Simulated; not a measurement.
# FeI6Rb2Na, r2SCAN: a self-consistent calculation at fixed positions

Program: an electronic-structure code (development build), plane waves with its own PAW datasets. The cell is a known structure type with other elements put in, then strained and with its atoms displaced. It was generated, and needn't be a real material.

## Input

Lengths are in Å, energies in eV and positions fractional. Keys for the starting density, mixing and convergence are left out.

```yaml
crystal:
  lattice:
    - [-0.12825, 5.365906, 5.475996]
    - [5.416607, -0.036266, 5.384012]
    - [5.439477, 5.296791, -0.059136]
  atoms:
    - { symbol: Fe, position: [0.991832, 0.002469, 0.971565] }
    - { symbol: I, position: [0.74848, 0.241857, 0.184731] }
    - { symbol: I, position: [0.241271, 0.728424, 0.214064] }
    - { symbol: I, position: [0.210672, 0.810157, 0.747354] }
    - { symbol: I, position: [0.76026, 0.209615, 0.809871] }
    - { symbol: I, position: [0.191575, 0.220517, 0.777812] }
    - { symbol: I, position: [0.787663, 0.762967, 0.215175] }
    - { symbol: Rb, position: [0.249062, 0.182964, 0.254874] }
    - { symbol: Rb, position: [0.734597, 0.743322, 0.772324] }
    - { symbol: Na, position: [0.51083, 0.522696, 0.488239] }
kpoints:
  mp_grid: { grid: [3, 3, 3], shift: [0.5, 0.0, 0.5] }
magnetization:
  spin_polarized: false
scf:
  occupations: { method: fermi_dirac, width: 0.0377 }
  lower_state_search: "off"
hamiltonian:
  pseudopotentials: { kind: paw }
  xc: r2scan
basis:
  ecutwfc: 500
```

## Result

- Free energy: -57703.0665 eV per cell, -5770.3067 eV per atom (its zero depends on the PAW datasets)
- Energy extrapolated to zero smearing: -57703.0318 eV per cell
- Valence electrons: 145
- k-points at the start of the run: 14
- Spin: not polarised

Electrons near each atom are the smooth valence density's integral over a sphere (radii in Å: Fe 1.40, I 1.40, Rb 1.40, Na 1.40). The spheres may overlap, only waves up to 11 Å⁻¹ are summed, and the values aren't ionic charges.

| Atom | Electrons |
|---|---|
| Fe 1 | 17.01 |
| I 2 | 15.23 |
| I 3 | 15.21 |
| I 4 | 15.33 |
| I 5 | 15.44 |
| I 6 | 15.32 |
| I 7 | 15.27 |
| Rb 8 | 7.46 |
| Rb 9 | 7.45 |
| Na 10 | 8.28 |

Long-wave Fourier components of the smooth valence density, as its integral over the cell times exp(-iG·r), in electrons:

| h k l | d, Å | Re | Im |
|---|---|---|---|
| 1 0 0 | 6.383 | 20.0 | 2.19 |
| 0 0 1 | 6.275 | 27.4 | 2.55 |
| 0 1 0 | 6.244 | 21.1 | 1.18 |
| 1 1 1 | 6.188 | 27.5 | 7.08 |
| 0 1 1 | 5.490 | 38.7 | 3.98 |
| 1 1 0 | 5.458 | 39.7 | -3.57 |
| 1 0 1 | 5.349 | 36.5 | 17.8 |
| 1 0 -1 | 3.925 | 9.62 | 1.49 |
| 1 -1 0 | 3.869 | 8.52 | -2.00 |
| 2 1 1 | 3.831 | 9.43 | 4.97 |
| 1 2 1 | 3.818 | 7.42 | 7.17 |
| 0 1 -1 | 3.809 | 7.32 | -16.3 |
| 1 1 2 | 3.795 | 13.3 | 0.55 |
| 1 -1 -1 | 3.346 | 0.74 | -2.00 |

This state isn't known to be the ground state.
